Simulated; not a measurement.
# Mo2P2Lu, r2SCAN +U: a self-consistent calculation at fixed positions

Program: an electronic-structure code (development build), plane waves with its own PAW datasets. The cell is a known structure type with other elements put in, at an estimated volume. It was generated, and needn't be a real material.

## Input

Lengths are in Å, energies in eV and positions fractional. Keys for the starting density, mixing and convergence are left out.

```yaml
crystal:
  lattice:
    - [0.0, 4.247172, 0.0]
    - [4.247172, 0.0, 0.0]
    - [2.123586, 2.123586, -5.11551]
  atoms:
    - { symbol: Mo, position: [0.75, 0.25, 0.5] }
    - { symbol: Mo, position: [0.25, 0.75, 0.5] }
    - { symbol: P, position: [0.375, 0.375, 0.25] }
    - { symbol: P, position: [0.625, 0.625, 0.75] }
    - { symbol: Lu, position: [0.0, 0.0, 0.0] }
kpoints:
  mp_grid: { grid: [5, 5, 4], shift: [0.0, 0.0, 0.5] }
magnetization:
  spin_polarized: false
scf:
  occupations: { method: fermi_dirac }
  lower_state_search: "off"
hamiltonian:
  pseudopotentials: { kind: paw }
  xc: r2scan
  hubbard:
    projectors: all-electron-ortho-atomic
    sites: [{ species: Mo, l: d, u_eff: 3.95 }]
basis:
  ecutwfc: 500
```

## Result

- Free energy: -26190.9858 eV per cell, -5238.1972 eV per atom (its zero depends on the PAW datasets)
- Energy extrapolated to zero smearing: -26190.9424 eV per cell
- Valence electrons: 63
- k-points at the start of the run: 30
- Spin: not polarised

Electrons near each atom are the smooth valence density's integral over a sphere (radii in Å: Mo 1.40, P 1.39, Lu 1.40). The spheres may overlap, only waves up to 11 Å⁻¹ are summed, and the values aren't ionic charges.

| Atom | Electrons |
|---|---|
| Mo 1 | 12.80 |
| Mo 2 | 12.80 |
| P 3 | 4.88 |
| P 4 | 4.88 |
| Lu 5 | 22.70 |

Eigenvalues of the Hubbard occupation matrices (for one spin):

- Mo 1 4d: 0.41 0.41 0.56 0.65 0.76
- Mo 2 4d: 0.41 0.41 0.56 0.65 0.76

Long-wave Fourier components of the smooth valence density, as its integral over the cell times exp(-iG·r), in electrons:

| h k l | d, Å | Re | Im |
|---|---|---|---|
| 0 0 1 | 5.115 | -1.23 | 0.00 |
| 0 1 0 | 3.923 | 15.7 | 0.00 |
| 0 1 1 | 3.923 | 15.7 | 0.00 |
| 1 0 0 | 3.923 | 15.7 | 0.00 |
| 1 0 1 | 3.923 | 15.7 | 0.00 |
| 1 1 1 | 3.003 | 5.21 | 0.00 |
| 1 -1 0 | 3.003 | 5.20 | 0.00 |
| 0 1 2 | 2.659 | 17.7 | 0.00 |
| 0 1 -1 | 2.659 | 17.7 | 0.00 |
| 1 0 2 | 2.659 | 17.7 | 0.00 |
| 1 0 -1 | 2.659 | 17.7 | 0.00 |
| 1 1 0 | 2.590 | 28.5 | 0.00 |
| 1 1 2 | 2.590 | 28.5 | 0.00 |
| 1 -1 1 | 2.590 | 28.5 | 0.00 |

This state isn't known to be the ground state.
